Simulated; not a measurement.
# TmRu2Ge2, a composed functional: a self-consistent calculation at fixed positions

Program: an electronic-structure code (development build), plane waves with its own PAW datasets. The cell is strained, with displaced atoms. It was generated, and needn't be a real material.

## Input

Lengths are in Å, energies in eV and positions fractional. Keys for the starting density, mixing and convergence are left out.

```yaml
crystal:
  lattice:
    - [-0.009781, 4.13368, -0.002008]
    - [4.181029, -0.009781, -0.020367]
    - [2.109367, 2.06429, -4.862193]
  atoms:
    - { symbol: Tm, position: [0.975345, 0.970986, 0.022486] }
    - { symbol: Ru, position: [0.758765, 0.239038, 0.493494] }
    - { symbol: Ru, position: [0.269137, 0.746765, 0.490455] }
    - { symbol: Ge, position: [0.352378, 0.326528, 0.267737] }
    - { symbol: Ge, position: [0.62843, 0.60212, 0.747059] }
kpoints:
  mp_grid: { grid: [5, 5, 4], shift: [0.0, 0.0, 0.5] }
magnetization:
  spin_polarized: false
scf:
  occupations: { method: gaussian, width: 0.0103 }
  lower_state_search: "off"
hamiltonian:
  pseudopotentials: { kind: paw }
  xc: { exchange: rpw86, correlation: pbe }
basis:
  ecutwfc: 420
```

## Result

- Free energy: -33476.5883 eV per cell, -6695.3177 eV per atom (its zero depends on the PAW datasets)
- Energy extrapolated to zero smearing: -33476.5874 eV per cell
- Valence electrons: 83
- k-points at the start of the run: 50
- Spin: not polarised

Electrons near each atom are the smooth valence density's integral over a sphere (radii in Å: Tm 1.40, Ru 1.40, Ge 1.40). The spheres may overlap, only waves up to 11 Å⁻¹ are summed, and the values aren't ionic charges.

| Atom | Electrons |
|---|---|
| Tm 1 | 20.96 |
| Ru 2 | 15.54 |
| Ru 3 | 15.55 |
| Ge 4 | 13.91 |
| Ge 5 | 13.61 |

Long-wave Fourier components of the smooth valence density, as its integral over the cell times exp(-iG·r), in electrons:

| h k l | d, Å | Re | Im |
|---|---|---|---|
| 0 0 1 | 4.851 | -8.55 | -4.00 |
| 0 1 1 | 3.853 | 1.99 | -2.09 |
| 0 1 0 | 3.826 | 4.26 | 0.11 |
| 1 0 1 | 3.804 | 2.60 | 0.01 |
| 1 0 0 | 3.801 | 2.70 | 1.97 |
| 1 -1 0 | 2.946 | 15.6 | -1.04 |
| 1 1 1 | 2.933 | 14.8 | 7.43 |
| 0 1 2 | 2.570 | 27.3 | 0.30 |
| 1 0 2 | 2.548 | 26.8 | -2.23 |
| 0 1 -1 | 2.546 | 26.4 | 8.27 |
| 1 0 -1 | 2.546 | 28.2 | 5.54 |
| 1 -1 -1 | 2.525 | 28.8 | -1.21 |
| 1 1 2 | 2.518 | 30.7 | 1.79 |
| 1 -1 1 | 2.511 | 28.8 | -3.42 |

This state isn't known to be the ground state.
